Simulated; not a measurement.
# Ge4Hf4, r2SCAN: a self-consistent calculation at fixed positions

Program: an electronic-structure code (development build), plane waves with its own PAW datasets. The cell is a known structure type with other elements put in, at an estimated volume. It was generated, and needn't be a real material.

## Input

Lengths are in Å, energies in eV and positions fractional. Keys for the starting density, mixing and convergence are left out.

```yaml
crystal:
  lattice:
    - [7.022155, 0.0, 0.0]
    - [0.0, 3.844908, 0.0]
    - [0.0, 0.0, 5.323954]
  atoms:
    - { symbol: Ge, position: [0.04, 0.25, 0.63] }
    - { symbol: Ge, position: [0.46, 0.75, 0.13] }
    - { symbol: Ge, position: [0.54, 0.25, 0.87] }
    - { symbol: Ge, position: [0.96, 0.75, 0.37] }
    - { symbol: Hf, position: [0.178, 0.25, 0.124] }
    - { symbol: Hf, position: [0.322, 0.75, 0.624] }
    - { symbol: Hf, position: [0.678, 0.25, 0.376] }
    - { symbol: Hf, position: [0.822, 0.75, 0.876] }
kpoints:
  mp_grid: { grid: [3, 5, 4], shift: [0.5, 0.5, 0.0] }
magnetization:
  spin_polarized: false
scf:
  occupations: { method: fermi_dirac }
  lower_state_search: "off"
hamiltonian:
  pseudopotentials: { kind: paw }
  xc: r2scan
basis:
  ecutwfc: 500
```

## Result

- Free energy: -80148.8088 eV per cell, -10018.6011 eV per atom (its zero depends on the PAW datasets)
- Energy extrapolated to zero smearing: -80148.7691 eV per cell
- Valence electrons: 160
- k-points at the start of the run: 18
- Spin: not polarised

Electrons near each atom are the smooth valence density's integral over a sphere (radii in Å: Ge 1.40, Hf 1.40). The spheres may overlap, only waves up to 11 Å⁻¹ are summed, and the values aren't ionic charges.

| Atom | Electrons |
|---|---|
| Ge 1 | 13.52 |
| Ge 2 | 13.52 |
| Ge 3 | 13.52 |
| Ge 4 | 13.52 |
| Hf 5 | 24.02 |
| Hf 6 | 24.02 |
| Hf 7 | 24.02 |
| Hf 8 | 24.02 |

Long-wave Fourier components of the smooth valence density, as the integral over the cell of the density times exp(-iG·r), in electrons:

| h k l | d, Å | Re | Im |
|---|---|---|---|
| 1 0 1 | 4.242 | -4.18 | 0.00 |
| 1 0 -1 | 4.242 | -4.18 | 0.00 |
| 2 0 0 | 3.511 | -10.3 | 0.00 |
| 0 1 1 | 3.117 | -21.1 | 0.00 |
| 0 1 -1 | 3.117 | 21.1 | 0.00 |
| 2 0 1 | 2.931 | -24.2 | 0.00 |
| 2 0 -1 | 2.931 | 24.2 | 0.00 |
| 1 1 1 | 2.849 | -36.4 | 0.00 |
| 1 1 -1 | 2.849 | -36.4 | 0.00 |
| 1 -1 1 | 2.849 | 36.4 | 0.00 |
| 1 -1 -1 | 2.849 | 36.4 | 0.00 |
| 0 0 2 | 2.662 | -1.58 | 0.00 |
| 2 1 0 | 2.593 | -66.0 | 0.00 |
| 2 -1 0 | 2.593 | 66.0 | 0.00 |

This state isn't known to be the ground state.
